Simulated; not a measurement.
# NbF6Li2, a composed functional: a self-consistent calculation at fixed positions

Program: an electronic-structure code (development build), plane waves with its own PAW datasets. The cell is disordered. It was generated, and needn't be a real material.

## Input

Lengths are in Å, energies in eV and positions fractional. Keys for the starting density, mixing and convergence are left out.

```yaml
crystal:
  lattice:
    - [4.619862, -0.439683, 0.331078]
    - [0.589287, 4.872578, 0.40531]
    - [-0.880661, 0.733983, 4.361834]
  atoms:
    - { symbol: Nb, position: [0.091246, 0.841892, 0.96405] }
    - { symbol: F, position: [0.401586, 0.006422, 0.373826] }
    - { symbol: F, position: [0.036371, 0.204339, 0.491036] }
    - { symbol: F, position: [0.850819, 0.595998, 0.388109] }
    - { symbol: F, position: [0.253042, 0.28631, 0.085745] }
    - { symbol: F, position: [0.040978, 0.427464, 0.738211] }
    - { symbol: F, position: [0.775116, 0.952243, 0.459771] }
    - { symbol: Li, position: [0.42556, 0.447269, 0.494527] }
    - { symbol: Li, position: [0.725664, 0.317951, 0.065032] }
kpoints:
  mp_grid: { grid: [4, 4, 4], shift: [0.5, 0.5, 0.0] }
magnetization:
  spin_polarized: false
scf:
  occupations: { method: fermi_dirac }
  lower_state_search: "off"
hamiltonian:
  pseudopotentials: { kind: paw }
  xc: { exchange: slater, correlation: lda }
basis:
  ecutwfc: 420
```

## Result

- Free energy: -9594.6387 eV per cell, -1066.0710 eV per atom (its zero depends on the PAW datasets)
- Energy extrapolated to zero smearing: -9594.5044 eV per cell
- Valence electrons: 61
- k-points at the start of the run: 32
- Spin: not polarised

Electrons near each atom are the smooth valence density's integral over a sphere (radii in Å: Nb 1.40, F 0.96, Li 1.40). The spheres may overlap, only waves up to 11 Å⁻¹ are summed, and the values aren't ionic charges.

| Atom | Electrons |
|---|---|
| Nb 1 | 10.77 |
| F 2 | 6.65 |
| F 3 | 6.72 |
| F 4 | 6.68 |
| F 5 | 6.70 |
| F 6 | 6.72 |
| F 7 | 6.66 |
| Li 8 | 2.63 |
| Li 9 | 2.74 |

Long-wave Fourier components of the smooth valence density, as its integral over the cell times exp(-iG·r), in electrons:

| h k l | d, Å | Re | Im |
|---|---|---|---|
| 0 1 0 | 4.797 | 4.07 | -4.57 |
| 1 0 0 | 4.597 | 17.3 | -5.45 |
| 0 0 1 | 4.352 | -7.85 | -6.39 |
| 0 1 1 | 3.656 | -3.54 | -3.25 |
| 1 1 0 | 3.430 | -11.9 | -0.90 |
| 1 0 -1 | 3.429 | -0.89 | -19.4 |
| 1 -1 0 | 3.218 | 2.26 | -2.09 |
| 1 -1 -1 | 2.977 | 6.05 | -5.93 |
| 1 0 1 | 2.946 | 2.84 | -3.33 |
| 0 1 -1 | 2.915 | -2.73 | 6.84 |
| 1 1 1 | 2.759 | 7.77 | 9.91 |
| 1 1 -1 | 2.634 | 9.80 | 0.93 |
| 0 2 0 | 2.399 | 3.01 | 7.97 |
| 0 2 1 | 2.333 | -17.6 | 9.31 |

This state isn't known to be the ground state.
